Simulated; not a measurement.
# Rh2O4, PBE +U: a self-consistent calculation at fixed positions

Program: an electronic-structure code (development build), plane waves with its own PAW datasets. The cell is a known structure type with other elements put in, then strained and with its atoms displaced. It was generated, and needn't be a real material.

## Input

Lengths are in Å, energies in eV and positions fractional. Keys for the starting density, mixing and convergence are left out.

```yaml
crystal:
  lattice:
    - [4.528743, 0.029171, 0.019533]
    - [0.029171, 4.529939, 0.004142]
    - [0.013465, 0.002855, 3.094141]
  atoms:
    - { symbol: Rh, position: [0.024446, 0.965588, 0.986797] }
    - { symbol: Rh, position: [0.55566, 0.446958, 0.475609] }
    - { symbol: O, position: [0.362046, 0.327504, 0.005057] }
    - { symbol: O, position: [0.141564, 0.77466, 0.48763] }
    - { symbol: O, position: [0.639539, 0.709952, 0.974378] }
    - { symbol: O, position: [0.82718, 0.155572, 0.441364] }
kpoints:
  mp_grid: { grid: [4, 4, 6], shift: [0.0, 0.0, 0.5] }
magnetization:
  spin_polarized: true
scf:
  occupations: { method: fermi_dirac, width: 0.1234 }
hamiltonian:
  pseudopotentials: { kind: paw }
  xc: pbe
  hubbard:
    projectors: all-electron-ortho-atomic
    sites: [{ species: Rh, l: d, u_eff: 1.88 }]
    double_counting: amf
basis:
  ecutwfc: 420
```

## Result

- Free energy: -15068.5497 eV per cell, -2511.4250 eV per atom (its zero depends on the PAW datasets)
- Energy extrapolated to zero smearing: -15068.4446 eV per cell
- Valence electrons: 58
- k-points at the start of the run: 48
- Spin: collinear, with every site's spin moment under 0.01 μB

Electrons near each atom are the smooth valence density's integral over a sphere (radii in Å: Rh 1.40, O 0.95). The spheres may overlap, only waves up to 11 Å⁻¹ are summed, and the values aren't ionic charges.

| Atom | Electrons |
|---|---|
| Rh 1 | 17.09 |
| Rh 2 | 17.35 |
| O 3 | 5.76 |
| O 4 | 5.76 |
| O 5 | 5.65 |
| O 6 | 5.82 |

Long-wave Fourier components of the smooth valence density, as its integral over the cell times exp(-iG·r), in electrons:

| h k l | d, Å | Re | Im |
|---|---|---|---|
| 0 1 0 | 4.530 | 0.41 | -0.19 |
| 1 0 0 | 4.528 | -0.33 | 3.13 |
| 1 1 0 | 3.223 | 26.2 | 3.87 |
| 1 -1 0 | 3.182 | 22.0 | -9.29 |
| 0 0 1 | 3.094 | 0.41 | -2.14 |
| 1 0 1 | 2.565 | 9.29 | -3.83 |
| 0 1 1 | 2.557 | 9.76 | 5.48 |
| 0 1 -1 | 2.553 | 14.1 | 3.21 |
| 1 0 -1 | 2.544 | 7.18 | -5.54 |
| 0 2 0 | 2.265 | 3.79 | 7.27 |
| 2 0 0 | 2.264 | 9.71 | -8.00 |
| 1 1 1 | 2.240 | -8.56 | -3.29 |
| 1 1 -1 | 2.224 | -9.93 | 1.26 |
| 1 -1 1 | 2.224 | 11.5 | 3.38 |

This state isn't known to be the ground state.
